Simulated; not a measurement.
# Fe2P2, PBE +U: a self-consistent calculation at fixed positions

Program: an electronic-structure code (development build), plane waves with its own PAW datasets. The cell is a known structure type with other elements put in, at an estimated volume. It was generated, and needn't be a real material.

## Input

Lengths are in Å, energies in eV and positions fractional. Keys for the starting density, mixing and convergence are left out.

```yaml
crystal:
  lattice:
    - [4.99152976, 2.49576488, 2.49576488]
    - [2.49576488, 4.99152976, 2.49576488]
    - [2.49576488, 2.49576488, 4.99152976]
  atoms:
    - { symbol: Fe, position: [0.0, 0.0, 0.0], spin: 5.0 }
    - { symbol: Fe, position: [0.5, 0.5, 0.5], spin: 5.0 }
    - { symbol: P, position: [0.25, 0.25, 0.25] }
    - { symbol: P, position: [0.75, 0.75, 0.75] }
kpoints:
  mp_grid: { grid: [6, 6, 6], shift: [0.5, 0.5, 0.5] }
magnetization:
  spin_polarized: true
scf:
  occupations: { method: fermi_dirac, width: 0.0169 }
hamiltonian:
  pseudopotentials: { kind: paw }
  xc: pbe
  hubbard:
    projectors: all-electron-ortho-atomic
    sites: [{ species: Fe, l: d, u_eff: 5.54 }]
basis:
  ecutwfc: 420
```

## Result

- Free energy: -10466.7990 eV per cell, -2616.6997 eV per atom (its zero depends on the PAW datasets)
- Energy extrapolated to zero smearing: -10466.7982 eV per cell
- Valence electrons: 42
- k-points at the start of the run: 108 (the crystal's symmetry wasn't imposed)
- Spin: collinear
- Total spin moment of the cell: about 6.2 μB

Electrons near each atom are the smooth valence density's integral over a sphere (radii in Å: Fe 1.40, P 1.39). The spheres may overlap, only waves up to 11 Å⁻¹ are summed, and the values aren't ionic charges. The spin moments are the program's own, from other spheres that don't overlap.

| Atom | Electrons | Spin moment, μB |
|---|---|---|
| Fe 1 | 15.42 | 3.27 |
| Fe 2 | 15.42 | 3.27 |
| P 3 | 4.64 | -0.24 |
| P 4 | 4.64 | -0.24 |

Long-wave Fourier components of the smooth valence density, as its integral over the cell times exp(-iG·r), in electrons:

| h k l | d, Å | Re | Im |
|---|---|---|---|
| 0 0 1 | 3.010 | -0.07 | 0.00 |
| 1 0 0 | 3.010 | 0.07 | 0.00 |
| 1 0 1 | 2.882 | 18.9 | 0.00 |
| 0 1 1 | 2.882 | 18.9 | 0.00 |
| 1 1 0 | 2.882 | 18.9 | 0.00 |
| 2 2 2 | 2.882 | 18.9 | 0.00 |
| 1 1 2 | 2.496 | 22.3 | 0.00 |
| 1 2 1 | 2.496 | 22.1 | 0.00 |
| 2 1 1 | 2.496 | 22.3 | 0.00 |
| 1 2 2 | 2.290 | 0.02 | 0.00 |
| 2 2 1 | 2.290 | -0.02 | 0.00 |
| 2 2 3 | 1.921 | -0.18 | 0.00 |
| 3 2 2 | 1.921 | 0.18 | 0.00 |
| 0 1 -1 | 1.765 | 14.9 | 0.00 |

This state isn't known to be the ground state.
